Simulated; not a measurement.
# O2Er2Se, HSE06: a self-consistent calculation at fixed positions

Program: an electronic-structure code (development build), plane waves with its own PAW datasets. The cell matches entry 2310837 of the Crystallography Open Database, at 0.972 times its volume per atom.

## Input

Lengths are in Å, energies in eV and positions fractional. Keys for the starting density, mixing and convergence are left out.

```yaml
crystal:
  lattice:
    - [3.75668915, 0.0, 0.0]
    - [-1.87834458, 3.2533899, 0.0]
    - [0.0, 0.0, 6.68020964]
  atoms:
    - { symbol: O, position: [0.3333, 0.6667, 0.62] }
    - { symbol: O, position: [0.6667, 0.3333, 0.38] }
    - { symbol: Er, position: [0.3333, 0.6667, 0.29], spin: 3.0 }
    - { symbol: Er, position: [0.6667, 0.3333, 0.71], spin: 3.0 }
    - { symbol: Se, position: [0.0, 0.0, 0.0] }
kpoints:
  mp_grid: { grid: [3, 3, 2], shift: [0, 0, 0] }
magnetization:
  spin_polarized: true
scf:
  occupations: { method: methfessel_paxton, width: 0.0349 }
hamiltonian:
  pseudopotentials: { kind: paw }
  xc: hse06
basis:
  ecutwfc: 420
```

## Result

The hybrid ran on the mesh above. Its free energy and density were then corrected to a 6×6×3 mesh, by adding the change that a PBE run showed between the two meshes.

- Free energy: -30790.4831 eV per cell, -6158.0966 eV per atom (its zero depends on the PAW datasets)
- Valence electrons: 72
- Spin: collinear
- Total spin moment of the cell: about 6.0 μB

Electrons near each atom are the smooth valence density's integral over a sphere (radii in Å: O 0.95, Er 1.40, Se 1.40). The spheres may overlap, only waves up to 11 Å⁻¹ are summed, and the values aren't ionic charges. The spin moments are the program's own, from other spheres that don't overlap.

| Atom | Electrons | Spin moment, μB |
|---|---|---|
| O 1 | 5.80 | 0.00 |
| O 2 | 5.80 | 0.00 |
| Er 3 | 19.95 | 2.96 |
| Er 4 | 19.95 | 2.96 |
| Se 5 | 15.32 | 0.00 |

Long-wave Fourier components of the smooth valence density, as its integral over the cell times exp(-iG·r), in electrons:

| h k l | d, Å | Re | Im |
|---|---|---|---|
| 0 0 1 | 6.680 | -3.38 | 0.00 |
| 0 0 2 | 3.340 | -14.5 | 0.00 |
| 1 0 0 | 3.253 | -8.46 | 0.00 |
| 0 1 0 | 3.253 | -8.46 | 0.00 |
| 1 -1 0 | 3.253 | -8.48 | 0.00 |
| 1 0 1 | 2.925 | -0.70 | 0.00 |
| 1 0 -1 | 2.925 | 36.0 | 0.00 |
| 0 1 1 | 2.925 | 36.0 | 0.00 |
| 0 1 -1 | 2.925 | -0.70 | 0.00 |
| 1 -1 1 | 2.925 | 36.0 | 0.00 |
| 1 -1 -1 | 2.925 | -0.68 | 0.00 |
| 1 0 2 | 2.330 | 22.6 | 0.00 |
| 1 0 -2 | 2.330 | 15.6 | 0.00 |
| 0 1 2 | 2.330 | 15.6 | 0.00 |

This state isn't known to be the ground state. A hybrid can settle in a wrong state on a partly filled d or f shell, so these values are doubtful.
